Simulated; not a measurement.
# N2Zn2Br2, PBE: a self-consistent calculation at fixed positions

Program: an electronic-structure code (development build), plane waves with its own PAW datasets. The cell is a known structure type with other elements put in, then strained and with its atoms displaced. It was generated, and needn't be a real material.

## Input

Lengths are in Å, energies in eV and positions fractional. Keys for the starting density, mixing and convergence are left out.

```yaml
crystal:
  lattice:
    - [3.651353, 0.004211, 0.003163]
    - [0.004211, 3.645646, 0.006168]
    - [0.006376, 0.012433, 7.356169]
  atoms:
    - { symbol: "N", position: [0.047173, 0.986505, 0.986338] }
    - { symbol: "N", position: [0.511307, 0.48095, 0.005167] }
    - { symbol: Zn, position: [0.007448, 0.451811, 0.146692] }
    - { symbol: Zn, position: [0.462024, 0.005226, 0.872351] }
    - { symbol: Br, position: [0.00235, 0.484394, 0.678384] }
    - { symbol: Br, position: [0.527066, 0.008733, 0.357099] }
kpoints:
  mp_grid: { grid: [5, 5, 3], shift: [0.0, 0.5, 0.0] }
magnetization:
  spin_polarized: false
scf:
  occupations: { method: cold, width: 0.0492 }
  lower_state_search: "off"
hamiltonian:
  pseudopotentials: { kind: paw }
  xc: pbe
basis:
  ecutwfc: 420
```

## Result

- Free energy: -12966.8567 eV per cell, -2161.1428 eV per atom (its zero depends on the PAW datasets)
- Energy extrapolated to zero smearing: -12966.8565 eV per cell
- Valence electrons: 48
- k-points at the start of the run: 38
- Spin: not polarised

Electrons near each atom are the smooth valence density's integral over a sphere (radii in Å: N 1.02, Zn 1.40, Br 1.40). The spheres may overlap, only waves up to 11 Å⁻¹ are summed, and the values aren't ionic charges.

| Atom | Electrons |
|---|---|
| N 1 | 4.69 |
| N 2 | 4.57 |
| Zn 3 | 11.31 |
| Zn 4 | 11.94 |
| Br 5 | 5.96 |
| Br 6 | 5.96 |

Long-wave Fourier components of the smooth valence density, as its integral over the cell times exp(-iG·r), in electrons:

| h k l | d, Å | Re | Im |
|---|---|---|---|
| 0 0 1 | 7.356 | 17.3 | 0.08 |
| 0 0 2 | 3.678 | 1.61 | 1.45 |
| 1 0 0 | 3.651 | 0.15 | -2.85 |
| 0 1 0 | 3.646 | 0.44 | -3.77 |
| 1 0 1 | 3.273 | 1.60 | -9.84 |
| 0 1 1 | 3.271 | -1.36 | 6.08 |
| 1 0 -1 | 3.268 | -1.92 | 4.26 |
| 0 1 -1 | 3.262 | 2.16 | -9.37 |
| 0 1 2 | 2.594 | 0.46 | 19.8 |
| 1 0 2 | 2.594 | -1.51 | -18.3 |
| 1 0 -2 | 2.589 | -4.07 | 17.3 |
| 0 1 -2 | 2.585 | 4.58 | -18.3 |
| 1 1 0 | 2.583 | -13.1 | -3.73 |
| 1 -1 0 | 2.577 | -12.9 | -0.62 |

This state isn't known to be the ground state.
